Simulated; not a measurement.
# GeP2O8, r2SCAN: a self-consistent calculation at fixed positions

Program: an electronic-structure code (development build), plane waves with its own PAW datasets. The cell is a crystal's, with a point defect. It was generated, and needn't be a real material.

## Input

Lengths are in Å, energies in eV and positions fractional. Keys for the starting density, mixing and convergence are left out.

```yaml
crystal:
  lattice:
    - [3.966614, 2.543413, 0.037289]
    - [3.949157, -2.51633, 0.052276]
    - [0.440919, 0.023476, -7.5763]
  atoms:
    - { symbol: Ge, position: [0.998838, 0.98656, 0.009748] }
    - { symbol: P, position: [0.357868, 0.360467, 0.793093] }
    - { symbol: P, position: [0.626348, 0.630765, 0.223237] }
    - { symbol: O, position: [0.213239, 0.254829, 0.941114] }
    - { symbol: O, position: [0.759809, 0.756132, 0.055589] }
    - { symbol: O, position: [0.300118, 0.318639, 0.619156] }
    - { symbol: O, position: [0.680283, 0.69953, 0.390314] }
    - { symbol: O, position: [0.710444, 0.245574, 0.840076] }
    - { symbol: O, position: [0.753038, 0.263816, 0.174013] }
    - { symbol: O, position: [0.291829, 0.755358, 0.185648] }
    - { symbol: O, position: [0.249008, 0.722748, 0.824689] }
kpoints:
  mp_grid: { grid: [4, 4, 3], shift: [0.5, 0.5, 0.0] }
magnetization:
  spin_polarized: false
scf:
  occupations: { method: fermi_dirac }
  lower_state_search: "off"
hamiltonian:
  pseudopotentials: { kind: paw }
  xc: r2scan
total_charge: 1
basis:
  ecutwfc: 500
```

## Result

- Free energy: -10366.4599 eV per cell, -942.4054 eV per atom (its zero depends on the PAW datasets)
- Energy extrapolated to zero smearing: -10366.2860 eV per cell
- Valence electrons: 71
- k-points at the start of the run: 24
- Spin: not polarised

Electrons near each atom are the smooth valence density's integral over a sphere (radii in Å: Ge 1.40, P 1.39, O 0.95). The spheres may overlap, only waves up to 11 Å⁻¹ are summed, and the values aren't ionic charges.

| Atom | Electrons |
|---|---|
| Ge 1 | 14.17 |
| P 2 | 10.47 |
| P 3 | 10.23 |
| O 4 | 5.95 |
| O 5 | 5.82 |
| O 6 | 5.82 |
| O 7 | 5.86 |
| O 8 | 5.79 |
| O 9 | 5.79 |
| O 10 | 5.92 |
| O 11 | 5.78 |

Long-wave Fourier components of the smooth valence density, as its integral over the cell times exp(-iG·r), in electrons:

| h k l | d, Å | Re | Im |
|---|---|---|---|
| 0 0 1 | 7.581 | 26.9 | -0.91 |
| 1 0 0 | 4.275 | 2.73 | -0.19 |
| 0 1 0 | 4.249 | 2.76 | 1.01 |
| 1 1 0 | 3.954 | 12.2 | 0.64 |
| 0 0 2 | 3.790 | 3.99 | 0.08 |
| 1 0 1 | 3.773 | 25.9 | 1.00 |
| 0 1 1 | 3.739 | 24.8 | -1.90 |
| 1 0 -1 | 3.676 | -0.29 | 0.45 |
| 0 1 -1 | 3.675 | -0.79 | 1.09 |
| 1 1 1 | 3.575 | 3.71 | -0.39 |
| 1 1 -1 | 3.440 | 25.7 | 2.64 |
| 1 0 2 | 2.880 | 11.2 | 0.49 |
| 0 1 2 | 2.857 | 9.66 | -1.16 |
| 1 1 2 | 2.802 | -4.62 | -0.11 |

This state isn't known to be the ground state.
